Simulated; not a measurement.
# NaRhRb2As6, PBE: a self-consistent calculation at fixed positions

Program: an electronic-structure code (development build), plane waves with its own PAW datasets. The cell is a known structure type with other elements put in, at an estimated volume. It was generated, and needn't be a real material.

## Input

Lengths are in Å, energies in eV and positions fractional. Keys for the starting density, mixing and convergence are left out.

```yaml
crystal:
  lattice:
    - [0.0, 4.661543, 4.661543]
    - [4.661543, 0.0, 4.661543]
    - [4.661543, 4.661543, 0.0]
  atoms:
    - { symbol: Na, position: [0.5, 0.5, 0.5] }
    - { symbol: Rh, position: [0.0, 0.0, 0.0] }
    - { symbol: Rb, position: [0.25, 0.25, 0.25] }
    - { symbol: Rb, position: [0.75, 0.75, 0.75] }
    - { symbol: As, position: [0.766, 0.234, 0.234] }
    - { symbol: As, position: [0.234, 0.766, 0.234] }
    - { symbol: As, position: [0.234, 0.766, 0.766] }
    - { symbol: As, position: [0.766, 0.234, 0.766] }
    - { symbol: As, position: [0.234, 0.234, 0.766] }
    - { symbol: As, position: [0.766, 0.766, 0.234] }
kpoints:
  mp_grid: { grid: [4, 4, 4], shift: [0.0, 0.0, 0.0] }
magnetization:
  spin_polarized: false
scf:
  occupations: { method: fermi_dirac }
  lower_state_search: "off"
hamiltonian:
  pseudopotentials: { kind: paw }
  xc: pbe
basis:
  ecutwfc: 420
```

## Result

- Free energy: -43553.9658 eV per cell, -4355.3966 eV per atom (its zero depends on the PAW datasets)
- Energy extrapolated to zero smearing: -43553.8418 eV per cell
- Valence electrons: 134
- k-points at the start of the run: 8
- Spin: not polarised

Electrons near each atom are the smooth valence density's integral over a sphere (radii in Å: Na 1.40, Rh 1.40, Rb 1.40, As 1.40). The spheres may overlap, only waves up to 11 Å⁻¹ are summed, and the values aren't ionic charges.

| Atom | Electrons |
|---|---|
| Na 1 | 8.97 |
| Rh 2 | 17.85 |
| Rb 3 | 7.55 |
| Rb 4 | 7.55 |
| As 5 | 14.19 |
| As 6 | 14.19 |
| As 7 | 14.19 |
| As 8 | 14.19 |
| As 9 | 14.19 |
| As 10 | 14.19 |

Long-wave Fourier components of the smooth valence density, as its integral over the cell times exp(-iG·r), in electrons:

| h k l | d, Å | Re | Im |
|---|---|---|---|
| 0 0 1 | 5.383 | 14.3 | 0.00 |
| 0 1 0 | 5.383 | 14.3 | 0.00 |
| 1 0 0 | 5.383 | 14.3 | 0.00 |
| 1 1 1 | 5.383 | 14.3 | 0.00 |
| 0 1 1 | 4.662 | 34.3 | 0.00 |
| 1 0 1 | 4.662 | 34.3 | 0.00 |
| 1 1 0 | 4.662 | 34.3 | 0.00 |
| 1 2 1 | 3.296 | 7.27 | 0.00 |
| 2 1 1 | 3.296 | 7.27 | 0.00 |
| 0 1 -1 | 3.296 | 7.27 | 0.00 |
| 1 0 -1 | 3.296 | 7.27 | 0.00 |
| 1 1 2 | 3.296 | 7.27 | 0.00 |
| 1 -1 0 | 3.296 | 7.27 | 0.00 |
| 0 1 2 | 2.811 | 1.93 | 0.00 |

This state isn't known to be the ground state.
